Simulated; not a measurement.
# Ti2Fe4O10, PBE +U: a self-consistent calculation at fixed positions

Program: an electronic-structure code (development build), plane waves with its own PAW datasets. The cell matches entry 1011342 of the Crystallography Open Database, at 1.032 times its volume per atom.

## Input

Lengths are in Å, energies in eV and positions fractional. Keys for the starting density, mixing and convergence are left out.

```yaml
crystal:
  lattice:
    - [1.88203164, 4.94633281, 0.0]
    - [1.88203164, -4.94633281, 0.0]
    - [0.0, 0.0, -10.03413377]
  atoms:
    - { symbol: Ti, position: [0.19, 0.81, 0.75] }
    - { symbol: Ti, position: [0.81, 0.19, 0.25] }
    - { symbol: Fe, position: [0.135, 0.865, 0.44] }
    - { symbol: Fe, position: [0.865, 0.135, 0.94] }
    - { symbol: Fe, position: [0.865, 0.135, 0.56] }
    - { symbol: Fe, position: [0.135, 0.865, 0.06] }
    - { symbol: O, position: [0.73, 0.27, 0.75] }
    - { symbol: O, position: [0.27, 0.73, 0.25] }
    - { symbol: O, position: [0.045, 0.955, 0.89] }
    - { symbol: O, position: [0.955, 0.045, 0.39] }
    - { symbol: O, position: [0.955, 0.045, 0.11] }
    - { symbol: O, position: [0.045, 0.955, 0.61] }
    - { symbol: O, position: [0.31, 0.69, 0.905] }
    - { symbol: O, position: [0.69, 0.31, 0.405] }
    - { symbol: O, position: [0.69, 0.31, 0.095] }
    - { symbol: O, position: [0.31, 0.69, 0.595] }
kpoints:
  mp_grid: { grid: [5, 5, 2], shift: [0.0, 0.0, 0.0] }
magnetization:
  spin_polarized: true
scf:
  occupations: { method: fermi_dirac, width: 0.0166 }
hamiltonian:
  pseudopotentials: { kind: paw }
  xc: pbe
  hubbard:
    projectors: all-electron-ortho-atomic
    sites:
      - { species: Fe, l: d, u_eff: 4.7 }
      - { species: Ti, l: d, u_eff: 5.81 }
basis:
  ecutwfc: 420
```

## Result

- Free energy: -28583.0036 eV per cell, -1786.4377 eV per atom (its zero depends on the PAW datasets)
- Energy extrapolated to zero smearing: -28583.0036 eV per cell
- Valence electrons: 148
- k-points at the start of the run: 26 (the crystal's symmetry wasn't imposed)
- Spin: collinear
- Total spin moment of the cell: about 0.0 μB

Electrons near each atom are the smooth valence density's integral over a sphere (radii in Å: Ti 1.40, Fe 1.40, O 0.95). The spheres may overlap, only waves up to 11 Å⁻¹ are summed, and the values aren't ionic charges. The spin moments are the program's own, from other spheres that don't overlap.

| Atom | Electrons | Spin moment, μB |
|---|---|---|
| Ti 1 | 11.81 | 0.00 |
| Ti 2 | 11.81 | 0.00 |
| Fe 3 | 15.86 | -3.76 |
| Fe 4 | 15.86 | -3.76 |
| Fe 5 | 15.86 | 3.76 |
| Fe 6 | 15.86 | 3.76 |
| O 7 | 5.78 | 0.00 |
| O 8 | 5.78 | 0.00 |
| O 9 | 5.78 | 0.00 |
| O 10 | 5.78 | 0.00 |
| O 11 | 5.78 | 0.00 |
| O 12 | 5.78 | 0.00 |
| O 13 | 5.77 | -0.10 |
| O 14 | 5.77 | -0.10 |
| O 15 | 5.77 | 0.10 |
| O 16 | 5.77 | 0.10 |

Long-wave Fourier components of the smooth valence density, as its integral over the cell times exp(-iG·r), in electrons:

| h k l | d, Å | Re | Im |
|---|---|---|---|
| 0 0 2 | 5.017 | 22.1 | 0.00 |
| 1 -1 0 | 4.946 | -28.4 | 0.00 |
| 1 -1 1 | 4.437 | -5.15 | 0.00 |
| 1 -1 -1 | 4.437 | 5.15 | 0.00 |
| 1 -1 2 | 3.522 | 14.5 | 0.00 |
| 1 -1 -2 | 3.522 | 14.5 | 0.00 |
| 0 1 0 | 3.518 | 47.9 | 0.00 |
| 1 0 0 | 3.518 | 47.9 | 0.00 |
| 0 1 1 | 3.320 | -5.08 | 0.00 |
| 0 1 -1 | 3.320 | 5.08 | 0.00 |
| 1 0 1 | 3.320 | 5.08 | 0.00 |
| 1 0 -1 | 3.320 | -5.08 | 0.00 |
| 0 1 2 | 2.880 | 17.9 | 0.00 |
| 0 1 -2 | 2.880 | 17.9 | 0.00 |

This state isn't known to be the ground state.
